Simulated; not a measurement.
# La2O2Te2, a composed functional: a self-consistent calculation at fixed positions

Program: an electronic-structure code (development build), plane waves with its own PAW datasets. The cell is a known structure type with other elements put in, then strained and with its atoms displaced. It was generated, and needn't be a real material.

## Input

Lengths are in Å, energies in eV and positions fractional. Keys for the starting density, mixing and convergence are left out.

```yaml
crystal:
  lattice:
    - [4.213632, -0.006714, -0.001165]
    - [-0.006714, 4.201683, 0.002893]
    - [-0.002136, 0.005304, 7.69173]
  atoms:
    - { symbol: La, position: [0.033517, 0.50945, 0.192003] }
    - { symbol: La, position: [0.524295, 0.020344, 0.796101] }
    - { symbol: O, position: [0.954838, 0.02514, 0.032841] }
    - { symbol: O, position: [0.50575, 0.497537, 0.974277] }
    - { symbol: Te, position: [0.973034, 0.587983, 0.629358] }
    - { symbol: Te, position: [0.551644, 0.963324, 0.347511] }
kpoints:
  mp_grid: { grid: [4, 4, 3], shift: [0.5, 0.5, 0.5] }
magnetization:
  spin_polarized: false
scf:
  occupations: { method: gaussian, width: 0.021 }
  lower_state_search: "off"
hamiltonian:
  pseudopotentials: { kind: paw }
  xc:
    exchange: { pbe: { weight: 1.0, kappa: 1.115, mu: 0.1972 } }
    correlation: pbe
basis:
  ecutwfc: 420
```

## Result

- Free energy: -27531.4783 eV per cell, -4588.5797 eV per atom (its zero depends on the PAW datasets)
- Energy extrapolated to zero smearing: -27531.4778 eV per cell
- Valence electrons: 66
- k-points at the start of the run: 24
- Spin: not polarised

Electrons near each atom are the smooth valence density's integral over a sphere (radii in Å: La 1.40, O 0.95, Te 1.40). The spheres may overlap, only waves up to 11 Å⁻¹ are summed, and the values aren't ionic charges.

| Atom | Electrons |
|---|---|
| La 1 | 8.24 |
| La 2 | 8.22 |
| O 3 | 5.55 |
| O 4 | 5.54 |
| Te 5 | 14.18 |
| Te 6 | 14.15 |

Long-wave Fourier components of the smooth valence density, as its integral over the cell times exp(-iG·r), in electrons:

| h k l | d, Å | Re | Im |
|---|---|---|---|
| 0 0 1 | 7.692 | -1.02 | -1.38 |
| 1 0 0 | 4.214 | 0.21 | 7.15 |
| 0 1 0 | 4.202 | 1.30 | 7.68 |
| 0 0 2 | 3.846 | -3.85 | -1.74 |
| 1 0 -1 | 3.696 | -1.26 | -6.37 |
| 1 0 1 | 3.695 | -1.44 | 2.60 |
| 0 1 1 | 3.689 | -1.57 | -13.5 |
| 0 1 -1 | 3.685 | 1.11 | 0.86 |
| 1 -1 0 | 2.980 | -14.2 | 1.14 |
| 1 1 0 | 2.970 | -16.4 | 6.95 |
| 1 0 -2 | 2.841 | 3.99 | 24.5 |
| 1 0 2 | 2.840 | 0.89 | -24.0 |
| 0 1 2 | 2.839 | -0.11 | 15.4 |
| 0 1 -2 | 2.835 | -5.98 | -18.6 |

This state isn't known to be the ground state.
